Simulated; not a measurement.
# CuO4Na2, r2SCAN +U: a self-consistent calculation at fixed positions

Program: an electronic-structure code (development build), plane waves with its own PAW datasets. The cell is a known structure type with other elements put in, at an estimated volume. It was generated, and needn't be a real material.

## Input

Lengths are in Å, energies in eV and positions fractional. Keys for the starting density, mixing and convergence are left out.

```yaml
crystal:
  lattice:
    - [0.0, 3.73411739, 0.0]
    - [3.73411739, 0.0, 0.0]
    - [1.86705819, 1.86705819, -5.69807804]
  atoms:
    - { symbol: Cu, position: [0.0, 0.0, 0.0], spin: 1.0 }
    - { symbol: O, position: [0.5, 0.0, 0.0] }
    - { symbol: O, position: [0.0, 0.5, 0.0] }
    - { symbol: O, position: [0.75, 0.25, 0.5] }
    - { symbol: O, position: [0.25, 0.75, 0.5] }
    - { symbol: Na, position: [0.34916, 0.34916, 0.30168] }
    - { symbol: Na, position: [0.65084, 0.65084, 0.69832] }
kpoints:
  mp_grid: { grid: [5, 5, 3], shift: [0.0, 0.0, 0.5] }
magnetization:
  spin_polarized: true
scf:
  occupations: { method: gaussian, width: 0.0282 }
hamiltonian:
  pseudopotentials: { kind: paw }
  xc: r2scan
  hubbard:
    projectors: all-electron-ortho-atomic
    sites: [{ species: Cu, l: d, u_eff: 3.84 }]
basis:
  ecutwfc: 500
```

## Result

- Free energy: -11874.2105 eV per cell, -1696.3158 eV per atom (its zero depends on the PAW datasets)
- Energy extrapolated to zero smearing: -11874.2096 eV per cell
- Valence electrons: 61
- k-points at the start of the run: 38 (the crystal's symmetry wasn't imposed)
- Spin: collinear
- Total spin moment of the cell: about -3.1 μB

Electrons near each atom are the smooth valence density's integral over a sphere (radii in Å: Cu 1.40, O 0.95, Na 1.40). The spheres may overlap, only waves up to 11 Å⁻¹ are summed, and the values aren't ionic charges. The spin moments are the program's own, from other spheres that don't overlap.

| Atom | Electrons | Spin moment, μB |
|---|---|---|
| Cu 1 | 19.40 | 0.43 |
| O 2 | 5.58 | -0.42 |
| O 3 | 5.58 | -0.42 |
| O 4 | 5.33 | -1.25 |
| O 5 | 5.33 | -1.25 |
| Na 6 | 8.71 | 0.00 |
| Na 7 | 8.71 | 0.00 |

Eigenvalues of the Hubbard occupation matrices (spin up; spin down):

- Cu 1 3d: 0.87 0.98 0.98 0.98 0.99; 0.42 0.98 0.99 1.00 1.00

Long-wave Fourier components of the smooth valence density, as its integral over the cell times exp(-iG·r), in electrons:

| h k l | d, Å | Re | Im |
|---|---|---|---|
| 0 0 1 | 5.698 | 12.2 | 0.00 |
| 0 1 0 | 3.549 | 6.97 | 0.00 |
| 1 0 0 | 3.549 | 6.97 | 0.00 |
| 0 1 1 | 3.549 | 6.97 | 0.00 |
| 1 0 1 | 3.549 | 6.97 | 0.00 |
| 0 0 2 | 2.849 | 20.6 | 0.00 |
| 0 1 -1 | 2.663 | 25.7 | 0.00 |
| 1 0 -1 | 2.663 | 25.7 | 0.00 |
| 0 1 2 | 2.663 | 25.7 | 0.00 |
| 1 0 2 | 2.663 | 25.7 | 0.00 |
| 1 -1 0 | 2.640 | 10.1 | 0.00 |
| 1 1 1 | 2.640 | 10.1 | 0.00 |
| 1 1 0 | 2.396 | 8.90 | 0.00 |
| 1 -1 1 | 2.396 | 8.91 | 0.00 |

This state isn't known to be the ground state.
